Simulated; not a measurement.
# Mo2Cl8PdK2, a composed functional: a self-consistent calculation at fixed positions

Program: an electronic-structure code (development build), plane waves with its own PAW datasets. The cell is a known structure type with other elements put in, then strained and with its atoms displaced. It was generated, and needn't be a real material.

## Input

Lengths are in Å, energies in eV and positions fractional. Keys for the starting density, mixing and convergence are left out.

```yaml
crystal:
  lattice:
    - [5.583927, 3.264328, 0.041775]
    - [5.570178, -3.241244, 0.103675]
    - [3.153347, 0.09068, -8.962999]
  atoms:
    - { symbol: Mo, position: [0.15216, 0.142159, 0.608113] }
    - { symbol: Mo, position: [0.853401, 0.867381, 0.384269] }
    - { symbol: Cl, position: [0.879592, 0.901247, 0.718448] }
    - { symbol: Cl, position: [0.051535, 0.110197, 0.320069] }
    - { symbol: Cl, position: [0.891073, 0.385267, 0.855384] }
    - { symbol: Cl, position: [0.591184, 0.118268, 0.14407] }
    - { symbol: Cl, position: [0.096736, 0.660921, 0.122658] }
    - { symbol: Cl, position: [0.377814, 0.882389, 0.8781] }
    - { symbol: Pd, position: [0.030478, 0.979566, 0.987777] }
    - { symbol: K, position: [0.303514, 0.411189, 0.838839] }
    - { symbol: K, position: [0.644431, 0.62353, 0.168285] }
    - { symbol: Cl, position: [0.327724, 0.339897, 0.505747] }
    - { symbol: Cl, position: [0.603604, 0.652503, 0.500063] }
kpoints:
  mp_grid: { grid: [3, 3, 2], shift: [0.0, 0.0, 0.0] }
magnetization:
  spin_polarized: false
scf:
  occupations: { method: cold, width: 0.1046 }
  lower_state_search: "off"
hamiltonian:
  pseudopotentials: { kind: paw }
  xc:
    exchange: { pbe: { weight: 1.0, kappa: 0.619, mu: 0.2497 } }
    correlation: pbe
basis:
  ecutwfc: 420
```

## Result

- Free energy: -28686.2509 eV per cell, -2206.6347 eV per atom (its zero depends on the PAW datasets)
- Energy extrapolated to zero smearing: -28686.2454 eV per cell
- Valence electrons: 120
- k-points at the start of the run: 10
- Spin: not polarised

Electrons near each atom are the smooth valence density's integral over a sphere (radii in Å: Mo 1.40, Cl 1.28, Pd 1.40, K 1.40). The spheres may overlap, only waves up to 11 Å⁻¹ are summed, and the values aren't ionic charges.

| Atom | Electrons |
|---|---|
| Mo 1 | 12.62 |
| Mo 2 | 12.25 |
| Cl 3 | 6.16 |
| Cl 4 | 6.22 |
| Cl 5 | 6.24 |
| Cl 6 | 6.17 |
| Cl 7 | 6.52 |
| Cl 8 | 6.47 |
| Pd 9 | 17.91 |
| K 10 | 7.86 |
| K 11 | 7.84 |
| Cl 12 | 6.52 |
| Cl 13 | 6.18 |

Long-wave Fourier components of the smooth valence density, as its integral over the cell times exp(-iG·r), in electrons:

| h k l | d, Å | Re | Im |
|---|---|---|---|
| 0 0 1 | 9.002 | 6.00 | 1.38 |
| 0 1 0 | 5.545 | 22.9 | 3.41 |
| 1 0 0 | 5.534 | 24.5 | -4.19 |
| 1 1 1 | 5.368 | 26.7 | -0.69 |
| 1 1 0 | 5.285 | 6.47 | -0.99 |
| 1 0 1 | 5.155 | 22.8 | 0.01 |
| 0 1 1 | 5.077 | 15.3 | 4.10 |
| 0 0 2 | 4.501 | 11.4 | 4.27 |
| 0 1 -1 | 4.431 | -8.89 | 6.26 |
| 1 0 -1 | 4.371 | -10.4 | -5.28 |
| 1 1 2 | 4.142 | 4.09 | 0.28 |
| 1 1 -1 | 4.030 | 8.88 | 2.47 |
| 1 0 2 | 3.855 | 2.97 | -1.82 |
| 0 1 2 | 3.787 | 4.88 | 3.42 |

This state isn't known to be the ground state.
